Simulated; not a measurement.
# I2Zn2O8H2, r2SCAN: a self-consistent calculation at fixed positions

Program: an electronic-structure code (development build), plane waves with its own PAW datasets. The cell is strained, with displaced atoms. It was generated, and needn't be a real material.

## Input

Lengths are in Å, energies in eV and positions fractional. Keys for the starting density, mixing and convergence are left out.

```yaml
crystal:
  lattice:
    - [4.867934, -0.033966, -0.022557]
    - [2.474781, -5.753466, -0.024137]
    - [0.032721, -0.014501, -6.457968]
  atoms:
    - { symbol: I, position: [0.776, 0.396007, 0.648089] }
    - { symbol: I, position: [0.140673, 0.612834, 0.137424] }
    - { symbol: Zn, position: [0.454632, 0.014451, 0.897427] }
    - { symbol: Zn, position: [0.471773, 0.984449, 0.394662] }
    - { symbol: O, position: [0.709145, 0.110422, 0.636755] }
    - { symbol: O, position: [0.821154, 0.881455, 0.143775] }
    - { symbol: O, position: [0.045664, 0.322788, 0.418374] }
    - { symbol: O, position: [0.365136, 0.682578, 0.926875] }
    - { symbol: O, position: [0.566094, 0.326688, 0.44986] }
    - { symbol: O, position: [0.885175, 0.686534, 0.949034] }
    - { symbol: O, position: [0.212026, 0.160239, 0.143086] }
    - { symbol: O, position: [0.399599, 0.823701, 0.632614] }
    - { symbol: H, position: [0.04417, 0.314924, 0.154057] }
    - { symbol: H, position: [0.351507, 0.674512, 0.633336] }
kpoints:
  mp_grid: { grid: [4, 3, 3], shift: [0.5, 0.5, 0.0] }
magnetization:
  spin_polarized: false
scf:
  occupations: { method: fermi_dirac }
  lower_state_search: "off"
hamiltonian:
  pseudopotentials: { kind: paw }
  xc: r2scan
basis:
  ecutwfc: 500
```

## Result

- Free energy: -26263.1063 eV per cell, -1875.9362 eV per atom (its zero depends on the PAW datasets)
- Energy extrapolated to zero smearing: -26263.0428 eV per cell
- Valence electrons: 108
- k-points at the start of the run: 18
- Spin: not polarised

Electrons near each atom are the smooth valence density's integral over a sphere (radii in Å: I 1.40, Zn 1.40, O 0.95, H 0.66). The spheres may overlap, only waves up to 11 Å⁻¹ are summed, and the values aren't ionic charges.

| Atom | Electrons |
|---|---|
| I 1 | 15.77 |
| I 2 | 16.53 |
| Zn 3 | 11.14 |
| Zn 4 | 11.25 |
| O 5 | 5.64 |
| O 6 | 5.83 |
| O 7 | 5.69 |
| O 8 | 5.69 |
| O 9 | 5.74 |
| O 10 | 5.95 |
| O 11 | 5.84 |
| O 12 | 5.78 |
| H 13 | 1.03 |
| H 14 | 0.88 |

Long-wave Fourier components of the smooth valence density, as its integral over the cell times exp(-iG·r), in electrons:

| h k l | d, Å | Re | Im |
|---|---|---|---|
| 0 0 1 | 6.458 | 0.45 | -0.23 |
| 0 1 0 | 5.736 | 2.78 | 1.42 |
| 1 1 0 | 4.504 | -13.8 | -2.95 |
| 1 0 0 | 4.458 | -9.97 | -0.90 |
| 0 1 1 | 4.298 | 3.54 | 22.3 |
| 0 1 -1 | 4.279 | -2.91 | 24.4 |
| 1 1 1 | 3.713 | 6.86 | 28.0 |
| 1 0 1 | 3.681 | -5.67 | -27.5 |
| 1 1 -1 | 3.676 | -25.9 | 3.72 |
| 1 0 -1 | 3.657 | 26.7 | -3.05 |
| 0 0 2 | 3.229 | 9.04 | -9.70 |
| 1 2 0 | 3.028 | -33.6 | -2.69 |
| 1 -1 0 | 2.987 | -33.1 | -3.09 |
| 0 2 0 | 2.868 | 5.22 | 0.07 |

This state isn't known to be the ground state.
